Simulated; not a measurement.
# Sr3Al6ReNa2, a composed functional: a self-consistent calculation at fixed positions

Program: an electronic-structure code (development build), plane waves with its own PAW datasets. The cell is a crystal's, with a point defect. It was generated, and needn't be a real material.

## Input

Lengths are in Å, energies in eV and positions fractional. Keys for the starting density, mixing and convergence are left out.

```yaml
crystal:
  lattice:
    - [2.974246, 5.150733, -0.001159]
    - [-2.971733, 5.149282, -0.000928]
    - [-0.001204, -3.435255, 9.455725]
  atoms:
    - { symbol: Sr, position: [0.154992, 0.111307, 0.394395] }
    - { symbol: Sr, position: [0.883421, 0.816082, 0.550946] }
    - { symbol: Al, position: [0.56476, 0.594957, 0.273617] }
    - { symbol: Al, position: [0.089137, 0.538588, 0.248972] }
    - { symbol: Al, position: [0.527892, 0.17554, 0.257818] }
    - { symbol: Al, position: [0.891298, 0.431224, 0.743552] }
    - { symbol: Re, position: [0.42169, 0.404268, 0.737834] }
    - { symbol: Al, position: [0.383178, 0.858513, 0.718448] }
    - { symbol: Al, position: [0.525423, 0.483573, 0.486304] }
    - { symbol: Sr, position: [0.02564, 0.983321, 0.995806] }
    - { symbol: Na, position: [0.33759, 0.313735, 0.986479] }
    - { symbol: Na, position: [0.690053, 0.66022, 0.982122] }
kpoints:
  mp_grid: { grid: [4, 4, 2], shift: [0.5, 0.5, 0.0] }
magnetization:
  spin_polarized: false
scf:
  occupations: { method: fermi_dirac }
  lower_state_search: "off"
hamiltonian:
  pseudopotentials: { kind: paw }
  xc: { exchange: r2scan, correlation: pbesol }
basis:
  ecutwfc: 500
```

## Result

- Free energy: -27811.6628 eV per cell, -2317.6386 eV per atom (its zero depends on the PAW datasets)
- Energy extrapolated to zero smearing: -27811.5547 eV per cell
- Valence electrons: 81
- k-points at the start of the run: 16
- Spin: not polarised

Electrons near each atom are the smooth valence density's integral over a sphere (radii in Å: Sr 1.40, Al 1.40, Re 1.40, Na 1.40). The spheres may overlap, only waves up to 11 Å⁻¹ are summed, and the values aren't ionic charges.

| Atom | Electrons |
|---|---|
| Sr 1 | 8.12 |
| Sr 2 | 8.09 |
| Al 3 | 2.07 |
| Al 4 | 2.07 |
| Al 5 | 2.19 |
| Al 6 | 1.94 |
| Re 7 | 13.28 |
| Al 8 | 2.02 |
| Al 9 | 2.17 |
| Sr 10 | 7.98 |
| Na 11 | 8.46 |
| Na 12 | 8.45 |

Long-wave Fourier components of the smooth valence density, as its integral over the cell times exp(-iG·r), in electrons:

| h k l | d, Å | Re | Im |
|---|---|---|---|
| 0 0 1 | 9.455 | 5.65 | 10.5 |
| 1 1 -1 | 5.067 | 10.9 | -5.97 |
| 1 0 0 | 5.067 | -4.73 | -7.16 |
| 0 1 0 | 5.066 | -6.41 | -4.43 |
| 1 0 -1 | 4.842 | -5.53 | 9.51 |
| 1 1 0 | 4.840 | 0.70 | 8.10 |
| 0 1 -1 | 4.840 | -5.71 | 8.79 |
| 0 0 2 | 4.728 | 11.2 | 4.41 |
| 1 1 -2 | 4.168 | -17.8 | -4.32 |
| 1 0 1 | 4.167 | -4.80 | -9.30 |
| 0 1 1 | 4.166 | -3.91 | -12.1 |
| 1 0 -2 | 3.814 | 7.05 | 5.88 |
| 0 1 -2 | 3.813 | 5.24 | 6.24 |
| 1 1 1 | 3.812 | -13.2 | 2.69 |

This state isn't known to be the ground state.
